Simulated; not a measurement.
# Rb2PbCl6, PBE: a self-consistent calculation at fixed positions

Program: an electronic-structure code (development build), plane waves with its own PAW datasets. The cell matches entry 1541551 of the Crystallography Open Database, at 0.973 times its volume per atom.

## Input

Lengths are in Å, energies in eV and positions fractional. Keys for the starting density, mixing and convergence are left out.

```yaml
crystal:
  lattice:
    - [0.0, 5.062906, 5.062906]
    - [5.062906, 0.0, 5.062906]
    - [5.062906, 5.062906, 0.0]
  atoms:
    - { symbol: Rb, position: [0.25, 0.25, 0.25] }
    - { symbol: Rb, position: [0.75, 0.75, 0.75] }
    - { symbol: Pb, position: [0.0, 0.0, 0.0] }
    - { symbol: Cl, position: [0.76, 0.24, 0.24] }
    - { symbol: Cl, position: [0.24, 0.76, 0.24] }
    - { symbol: Cl, position: [0.24, 0.76, 0.76] }
    - { symbol: Cl, position: [0.76, 0.24, 0.76] }
    - { symbol: Cl, position: [0.24, 0.24, 0.76] }
    - { symbol: Cl, position: [0.76, 0.76, 0.24] }
kpoints:
  mp_grid: { grid: [3, 3, 3], shift: [0.0, 0.0, 0.0] }
magnetization:
  spin_polarized: false
scf:
  occupations: { method: fermi_dirac }
  lower_state_search: "off"
hamiltonian:
  pseudopotentials: { kind: paw }
  xc: pbe
basis:
  ecutwfc: 420
```

## Result

- Free energy: -24929.2329 eV per cell, -2769.9148 eV per atom (its zero depends on the PAW datasets)
- Energy extrapolated to zero smearing: -24929.2329 eV per cell
- Valence electrons: 74
- k-points at the start of the run: 4
- Spin: not polarised

Electrons near each atom are the smooth valence density's integral over a sphere (radii in Å: Rb 1.40, Pb 1.40, Cl 1.28). The spheres may overlap, only waves up to 11 Å⁻¹ are summed, and the values aren't ionic charges.

| Atom | Electrons |
|---|---|
| Rb 1 | 7.44 |
| Rb 2 | 7.44 |
| Pb 3 | 12.24 |
| Cl 4 | 6.25 |
| Cl 5 | 6.25 |
| Cl 6 | 6.25 |
| Cl 7 | 6.25 |
| Cl 8 | 6.25 |
| Cl 9 | 6.25 |

Long-wave Fourier components of the smooth valence density, as its integral over the cell times exp(-iG·r), in electrons:

| h k l | d, Å | Re | Im |
|---|---|---|---|
| 0 0 1 | 5.846 | 13.6 | 0.00 |
| 0 1 0 | 5.846 | 13.6 | 0.00 |
| 1 0 0 | 5.846 | 13.6 | 0.00 |
| 1 1 1 | 5.846 | 13.6 | 0.00 |
| 0 1 1 | 5.063 | 8.84 | 0.00 |
| 1 0 1 | 5.063 | 8.84 | 0.00 |
| 1 1 0 | 5.063 | 8.84 | 0.00 |
| 0 1 -1 | 3.580 | 10.1 | 0.00 |
| 1 0 -1 | 3.580 | 10.1 | 0.00 |
| 1 1 2 | 3.580 | 10.1 | 0.00 |
| 1 -1 0 | 3.580 | 10.1 | 0.00 |
| 1 2 1 | 3.580 | 10.1 | 0.00 |
| 2 1 1 | 3.580 | 10.1 | 0.00 |
| 0 1 2 | 3.053 | 7.07 | 0.00 |

This state isn't known to be the ground state.
